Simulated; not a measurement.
# NbO6Ba2Tb, PBE: a self-consistent calculation at fixed positions

Program: an electronic-structure code (development build), plane waves with its own PAW datasets. The cell is a slab in vacuum. It was generated, and needn't be a real material.

## Input

Lengths are in Å, energies in eV and positions fractional. Keys for the starting density, mixing and convergence are left out.

```yaml
crystal:
  lattice:
    - [6.146728, 0.0, 0.0]
    - [-2.86184, 5.405849, 0.0]
    - [0.0, 0.0, 13.527135]
  atoms:
    - { symbol: Nb, position: [0.435734, 0.517622, 0.039545] }
    - { symbol: O, position: [0.964089, 0.528597, 0.311765] }
    - { symbol: O, position: [0.593605, 0.334456, 0.12284] }
    - { symbol: O, position: [0.629259, 0.777411, 0.148321] }
    - { symbol: O, position: [0.978554, 0.978945, 0.322346] }
    - { symbol: Ba, position: [0.502879, 0.461005, 0.332478] }
    - { symbol: Ba, position: [0.123837, 0.862415, 0.153059] }
    - { symbol: O, position: [0.46225, 0.921785, 0.330657] }
    - { symbol: O, position: [0.179254, 0.374658, 0.129336] }
    - { symbol: Tb, position: [0.826975, 0.16273, 0.239766] }
kpoints:
  mp_grid: { grid: [4, 4, 1], shift: [0.0, 0.5, 0.0] }
magnetization:
  spin_polarized: false
scf:
  occupations: { method: fermi_dirac }
  lower_state_search: "off"
hamiltonian:
  pseudopotentials: { kind: paw }
  xc: pbe
basis:
  ecutwfc: 420
```

## Result

- Free energy: -29797.0153 eV per cell, -2979.7015 eV per atom (its zero depends on the PAW datasets)
- Energy extrapolated to zero smearing: -29796.5393 eV per cell
- Valence electrons: 88
- k-points at the start of the run: 8
- Spin: not polarised

Electrons near each atom are the smooth valence density's integral over a sphere (radii in Å: Nb 1.40, O 0.95, Ba 1.40, Tb 1.40). The spheres may overlap, only waves up to 11 Å⁻¹ are summed, and the values aren't ionic charges.

| Atom | Electrons |
|---|---|
| Nb 1 | 11.47 |
| O 2 | 5.48 |
| O 3 | 5.50 |
| O 4 | 5.54 |
| O 5 | 5.51 |
| Ba 6 | 7.30 |
| Ba 7 | 7.34 |
| O 8 | 5.40 |
| O 9 | 5.65 |
| Tb 10 | 17.03 |

Long-wave Fourier components of the smooth valence density, as its integral over the cell times exp(-iG·r), in electrons:

| h k l | d, Å | Re | Im |
|---|---|---|---|
| 0 0 1 | 13.527 | 17.9 | -66.6 |
| 0 0 2 | 6.764 | -26.4 | -11.4 |
| 1 0 0 | 5.432 | -4.35 | 8.22 |
| 0 1 0 | 5.406 | -4.59 | -7.59 |
| 1 -1 0 | 5.253 | 6.17 | 13.3 |
| 1 0 1 | 5.041 | 3.04 | -8.21 |
| 1 0 -1 | 5.041 | -19.9 | -0.58 |
| 0 1 1 | 5.020 | -18.4 | -5.08 |
| 0 1 -1 | 5.020 | -2.47 | 2.56 |
| 1 -1 1 | 4.897 | 19.7 | 6.60 |
| 1 -1 -1 | 4.897 | -0.69 | 3.51 |
| 0 0 3 | 4.509 | 6.98 | 0.79 |
| 1 0 2 | 4.235 | -17.8 | -11.9 |
| 1 0 -2 | 4.235 | -13.5 | -19.5 |

This state isn't known to be the ground state.
